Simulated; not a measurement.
# LuIr2O4, LDA with spin-orbit coupling: a self-consistent calculation at fixed positions

Program: an electronic-structure code (development build), plane waves with its own PAW datasets. The cell is a known structure type with other elements put in, at an estimated volume. It was generated, and needn't be a real material.

## Input

Lengths are in Å, energies in eV and positions fractional. Keys for the starting density, mixing and convergence are left out.

```yaml
crystal:
  lattice:
    - [3.529543, 0.0, 0.0]
    - [-1.764772, 3.056677, 0.0]
    - [0.0, -2.037781, 8.644509]
  atoms:
    - { symbol: Lu, position: [0.0, 0.0, 0.0] }
    - { symbol: Ir, position: [0.21518, 0.43036, 0.64554], spin: 1, spin_axis: [0.0, -0.22944, 0.97332] }
    - { symbol: Ir, position: [0.78482, 0.56964, 0.35446], spin: 1, spin_axis: [0.0, -0.22944, 0.97332] }
    - { symbol: O, position: [0.1281, 0.2562, 0.3843] }
    - { symbol: O, position: [0.8719, 0.7438, 0.6157] }
    - { symbol: O, position: [0.2926, 0.5852, 0.8778] }
    - { symbol: O, position: [0.7074, 0.4148, 0.1222] }
kpoints:
  mp_grid: { grid: [6, 6, 2], shift: [0.0, 0.5, 0.5] }
magnetization:
  noncollinear: true
  spin_orbit: true
scf:
  occupations: { method: cold, width: 0.0157 }
hamiltonian:
  pseudopotentials: { kind: paw_fr }
  xc: lda
basis:
  ecutwfc: 420
```

## Result

- Free energy: -40115.4030 eV per cell, -5730.7719 eV per atom (its zero depends on the PAW datasets)
- Energy extrapolated to zero smearing: -40115.4030 eV per cell
- Valence electrons: 83
- k-points at the start of the run: 21
- Spin: spinor wavefunctions
- Total spin moment of the cell: about (0.0, 0.0, 0.0) μB

Electrons near each atom are the smooth valence density's integral over a sphere (radii in Å: Lu 1.40, Ir 1.40, O 0.95). The spheres may overlap, only waves up to 11 Å⁻¹ are summed, and the values aren't ionic charges. The spin moments are the program's own, under a smooth weight round each atom that overlaps its neighbours', so an atom can show some of a neighbour's spin and they needn't add up to the total.

| Atom | Electrons | Spin moment (x, y, z), μB |
|---|---|---|
| Lu 1 | 22.97 | 0.00, 0.00, 0.00 |
| Ir 2 | 16.07 | 0.00, -0.01, 0.00 |
| Ir 3 | 16.07 | 0.00, -0.01, 0.00 |
| O 4 | 5.66 | 0.00, 0.00, 0.00 |
| O 5 | 5.66 | 0.00, 0.00, 0.00 |
| O 6 | 5.70 | 0.00, 0.00, 0.00 |
| O 7 | 5.70 | 0.00, 0.00, 0.00 |

Long-wave Fourier components of the smooth valence density, as its integral over the cell times exp(-iG·r), in electrons:

| h k l | d, Å | Re | Im |
|---|---|---|---|
| 0 0 1 | 8.645 | 3.99 | 0.00 |
| 0 0 2 | 4.322 | 15.3 | 0.00 |
| 0 1 -1 | 3.036 | 25.2 | 0.00 |
| 1 0 0 | 3.036 | 25.2 | 0.00 |
| 1 -1 0 | 3.036 | 25.2 | 0.00 |
| 0 1 0 | 2.975 | -8.60 | 0.00 |
| 1 0 -1 | 2.975 | -8.61 | 0.00 |
| 1 -1 1 | 2.975 | -8.61 | 0.00 |
| 0 0 3 | 2.881 | 33.5 | 0.00 |
| 0 1 -2 | 2.765 | 23.9 | 0.00 |
| 1 -1 -1 | 2.765 | 23.9 | 0.00 |
| 1 0 1 | 2.765 | 23.9 | 0.00 |
| 0 1 1 | 2.633 | 18.2 | 0.00 |
| 1 0 -2 | 2.633 | 18.2 | 0.00 |

This state isn't known to be the ground state.
